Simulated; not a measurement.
# SbCdCs2Br6Cl, PBE: a self-consistent calculation at fixed positions

Program: an electronic-structure code (development build), plane waves with its own PAW datasets. The cell is a crystal's, with a point defect. It was generated, and needn't be a real material.

## Input

Lengths are in Å, energies in eV and positions fractional. Keys for the starting density, mixing and convergence are left out.

```yaml
crystal:
  lattice:
    - [-9.6e-05, 5.672791, 5.668819]
    - [5.687103, -0.003045, 5.671768]
    - [5.681463, 5.670099, 0.002595]
  atoms:
    - { symbol: Sb, position: [0.988305, 0.034478, 0.007344] }
    - { symbol: Cd, position: [0.479265, 0.481821, 0.523399] }
    - { symbol: Cs, position: [0.242292, 0.278617, 0.264696] }
    - { symbol: Cs, position: [0.720876, 0.714239, 0.780185] }
    - { symbol: Br, position: [0.254809, 0.739568, 0.227525] }
    - { symbol: Br, position: [0.27395, 0.759352, 0.73433] }
    - { symbol: Br, position: [0.767467, 0.243563, 0.764928] }
    - { symbol: Br, position: [0.742344, 0.261484, 0.240003] }
    - { symbol: Br, position: [0.238282, 0.284081, 0.722034] }
    - { symbol: Br, position: [0.715509, 0.768015, 0.258685] }
    - { symbol: Cl, position: [0.844676, 0.487347, 0.514958] }
kpoints:
  mp_grid: { grid: [3, 3, 3], shift: [0.0, 0.0, 0.0] }
magnetization:
  spin_polarized: false
scf:
  occupations: { method: fermi_dirac, width: 0.0778 }
  lower_state_search: "off"
hamiltonian:
  pseudopotentials: { kind: paw }
  xc: pbe
total_charge: -1
basis:
  ecutwfc: 420
```

## Result

- Free energy: -43858.5956 eV per cell, -3987.1451 eV per atom (its zero depends on the PAW datasets)
- Energy extrapolated to zero smearing: -43858.5638 eV per cell
- Valence electrons: 103
- k-points at the start of the run: 14
- Spin: not polarised

Electrons near each atom are the smooth valence density's integral over a sphere (radii in Å: Sb 1.40, Cd 1.40, Cs 1.40, Br 1.40, Cl 1.28). The spheres may overlap, only waves up to 11 Å⁻¹ are summed, and the values aren't ionic charges.

| Atom | Electrons |
|---|---|
| Sb 1 | 13.05 |
| Cd 2 | 18.80 |
| Cs 3 | 6.72 |
| Cs 4 | 6.72 |
| Br 5 | 6.12 |
| Br 6 | 6.10 |
| Br 7 | 6.45 |
| Br 8 | 6.15 |
| Br 9 | 6.18 |
| Br 10 | 6.18 |
| Cl 11 | 6.63 |

Long-wave Fourier components of the smooth valence density, as its integral over the cell times exp(-iG·r), in electrons:

| h k l | d, Å | Re | Im |
|---|---|---|---|
| 0 1 0 | 6.558 | -14.8 | -5.07 |
| 1 0 0 | 6.553 | -4.07 | 3.29 |
| 1 1 1 | 6.553 | 4.05 | 0.76 |
| 0 0 1 | 6.549 | -10.4 | 2.37 |
| 0 1 1 | 5.684 | 34.0 | -2.86 |
| 1 0 1 | 5.673 | 24.9 | -0.90 |
| 1 1 0 | 5.669 | 25.5 | -5.45 |
| 1 -1 0 | 4.017 | 23.3 | 4.08 |
| 1 2 1 | 4.016 | 22.6 | -2.31 |
| 1 1 2 | 4.013 | 23.9 | -7.92 |
| 1 0 -1 | 4.012 | 24.0 | 3.43 |
| 0 1 -1 | 4.010 | 31.2 | 4.97 |
| 2 1 1 | 4.010 | 24.9 | 5.88 |
| 0 2 1 | 3.428 | -8.00 | -6.39 |

This state isn't known to be the ground state.
